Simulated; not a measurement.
# BaMnO3, HSE06: a self-consistent calculation at fixed positions

Program: an electronic-structure code (development build), plane waves with its own PAW datasets. The cell is a known structure type with other elements put in, at an estimated volume. It was generated, and needn't be a real material.

## Input

Lengths are in Å, energies in eV and positions fractional. Keys for the starting density, mixing and convergence are left out.

```yaml
crystal:
  lattice:
    - [3.95776179, 0.0, 0.0]
    - [0.01022067, 3.95775185, 0.0]
    - [0.01022067, 0.0102008, 3.95773198]
  atoms:
    - { symbol: Ba, position: [0.0, 0.0, 0.0] }
    - { symbol: Mn, position: [0.486, 0.486, 0.486], spin: 4.5 }
    - { symbol: O, position: [0.5084, 0.5084, 0.0185] }
    - { symbol: O, position: [0.0185, 0.5084, 0.5084] }
    - { symbol: O, position: [0.5084, 0.0185, 0.5084] }
kpoints:
  mp_grid: { grid: [5, 5, 5], shift: [0, 0, 0] }
magnetization:
  spin_polarized: true
scf:
  occupations: { method: fermi_dirac }
hamiltonian:
  pseudopotentials: { kind: paw }
  xc: hse06
basis:
  ecutwfc: 420
```

## Result

- Free energy: -11557.0913 eV per cell, -2311.4183 eV per atom (its zero depends on the PAW datasets)
- Energy extrapolated to zero smearing: -11557.0911 eV per cell
- Valence electrons: 43
- k-points at the start of the run: 19
- Spin: collinear
- Total spin moment of the cell: about 3.0 μB

Electrons near each atom are the smooth valence density's integral over a sphere (radii in Å: Ba 1.40, Mn 1.40, O 0.95). The spheres may overlap, only waves up to 11 Å⁻¹ are summed, and the values aren't ionic charges. The spin moments are the program's own, from other spheres that don't overlap.

| Atom | Electrons | Spin moment, μB |
|---|---|---|
| Ba 1 | 7.44 | 0.01 |
| Mn 2 | 15.24 | 2.67 |
| O 3 | 5.71 | -0.02 |
| O 4 | 5.71 | -0.02 |
| O 5 | 5.71 | -0.02 |

Long-wave Fourier components of the smooth valence density, as the integral over the cell of the density times exp(-iG·r), in electrons:

| h k l | d, Å | Re | Im |
|---|---|---|---|
| 0 1 0 | 3.958 | -11.5 | -1.10 |
| 0 0 1 | 3.958 | -11.5 | -1.10 |
| 1 0 0 | 3.958 | -11.5 | -1.10 |
| 0 1 1 | 2.802 | 8.32 | 2.76 |
| 1 0 1 | 2.802 | 8.32 | 2.76 |
| 1 1 0 | 2.802 | 8.32 | 2.76 |
| 0 1 -1 | 2.795 | 8.34 | 0.00 |
| 1 0 -1 | 2.795 | 8.34 | 0.00 |
| 1 -1 0 | 2.795 | 8.34 | 0.00 |
| 1 1 1 | 2.291 | 4.12 | -4.66 |
| 1 1 -1 | 2.283 | 4.07 | -1.56 |
| 1 -1 1 | 2.283 | 4.07 | -1.56 |
| 1 -1 -1 | 2.283 | 4.07 | 1.56 |
| 0 2 0 | 1.979 | 16.9 | -0.05 |

This state isn't known to be the ground state.
